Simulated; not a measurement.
# Cu6P2Se8, PBE: a self-consistent calculation at fixed positions

Program: an electronic-structure code (development build), plane waves with its own PAW datasets. The cell is a slab in vacuum. It was generated, and needn't be a real material.

## Input

Lengths are in Å, energies in eV and positions fractional. Keys for the starting density, mixing and convergence are left out.

```yaml
crystal:
  lattice:
    - [10.08663, 0.0, 0.0]
    - [0.110993, 6.416129, 0.0]
    - [0.0, 0.0, 16.730748]
  atoms:
    - { symbol: Cu, position: [0.64172, 0.521702, 0.253923] }
    - { symbol: Cu, position: [0.20885, 0.963896, 0.198068] }
    - { symbol: Cu, position: [0.840323, 0.98471, 0.271816] }
    - { symbol: Cu, position: [0.011662, 0.48123, 0.181543] }
    - { symbol: Cu, position: [0.560569, 0.031611, 0.122809] }
    - { symbol: Cu, position: [0.71796, 0.521316, 0.015627] }
    - { symbol: P, position: [0.924663, 0.006169, 0.054893] }
    - { symbol: P, position: [0.352845, 0.505945, 0.105832] }
    - { symbol: Se, position: [0.928499, 0.397025, 0.051314] }
    - { symbol: Se, position: [0.330942, 0.880172, 0.113159] }
    - { symbol: Se, position: [0.609966, 0.870045, 0.244847] }
    - { symbol: Se, position: [0.1932, 0.379964, 0.197865] }
    - { symbol: Se, position: [0.861785, 0.387003, 0.268395] }
    - { symbol: Se, position: [0.998396, 0.864431, 0.169592] }
    - { symbol: Se, position: [0.566799, 0.386822, 0.131519] }
    - { symbol: Se, position: [0.723596, 0.899369, 0.020513] }
kpoints:
  mp_grid: { grid: [2, 3, 1], shift: [0.5, 0.0, 0.0] }
magnetization:
  spin_polarized: false
scf:
  occupations: { method: fermi_dirac }
  lower_state_search: "off"
hamiltonian:
  pseudopotentials: { kind: paw }
  xc: pbe
basis:
  ecutwfc: 420
```

## Result

- Free energy: -85010.5972 eV per cell, -5313.1623 eV per atom (its zero depends on the PAW datasets)
- Energy extrapolated to zero smearing: -85010.4177 eV per cell
- Valence electrons: 252
- k-points at the start of the run: 3
- Spin: not polarised

Electrons near each atom are the smooth valence density's integral over a sphere (radii in Å: Cu 1.40, P 1.39, Se 1.40). The spheres may overlap, only waves up to 11 Å⁻¹ are summed, and the values aren't ionic charges.

| Atom | Electrons |
|---|---|
| Cu 1 | 18.54 |
| Cu 2 | 19.04 |
| Cu 3 | 18.23 |
| Cu 4 | 19.40 |
| Cu 5 | 18.62 |
| Cu 6 | 18.33 |
| P 7 | 4.52 |
| P 8 | 4.37 |
| Se 9 | 14.95 |
| Se 10 | 15.45 |
| Se 11 | 15.05 |
| Se 12 | 15.48 |
| Se 13 | 15.07 |
| Se 14 | 15.22 |
| Se 15 | 15.14 |
| Se 16 | 15.09 |

Long-wave Fourier components of the smooth valence density, as the integral over the cell of the density times exp(-iG·r), in electrons:

| h k l | d, Å | Re | Im |
|---|---|---|---|
| 0 0 1 | 16.731 | 116 | -181 |
| 1 0 0 | 10.085 | 10.6 | 56.0 |
| 1 0 1 | 8.637 | 21.3 | 10.8 |
| 1 0 -1 | 8.637 | -27.4 | 34.7 |
| 0 0 2 | 8.365 | -61.5 | -110 |
| 1 0 2 | 6.439 | -33.7 | 14.8 |
| 1 0 -2 | 6.439 | 0.90 | 7.62 |
| 0 1 0 | 6.416 | -2.82 | 7.20 |
| 0 1 1 | 5.991 | -1.17 | 1.19 |
| 0 1 -1 | 5.991 | -7.01 | 8.21 |
| 0 0 3 | 5.577 | -37.6 | 21.9 |
| 1 1 0 | 5.456 | -17.4 | -30.2 |
| 1 -1 0 | 5.372 | -14.3 | -7.91 |
| 1 1 1 | 5.188 | -31.4 | -6.71 |

This state isn't known to be the ground state.
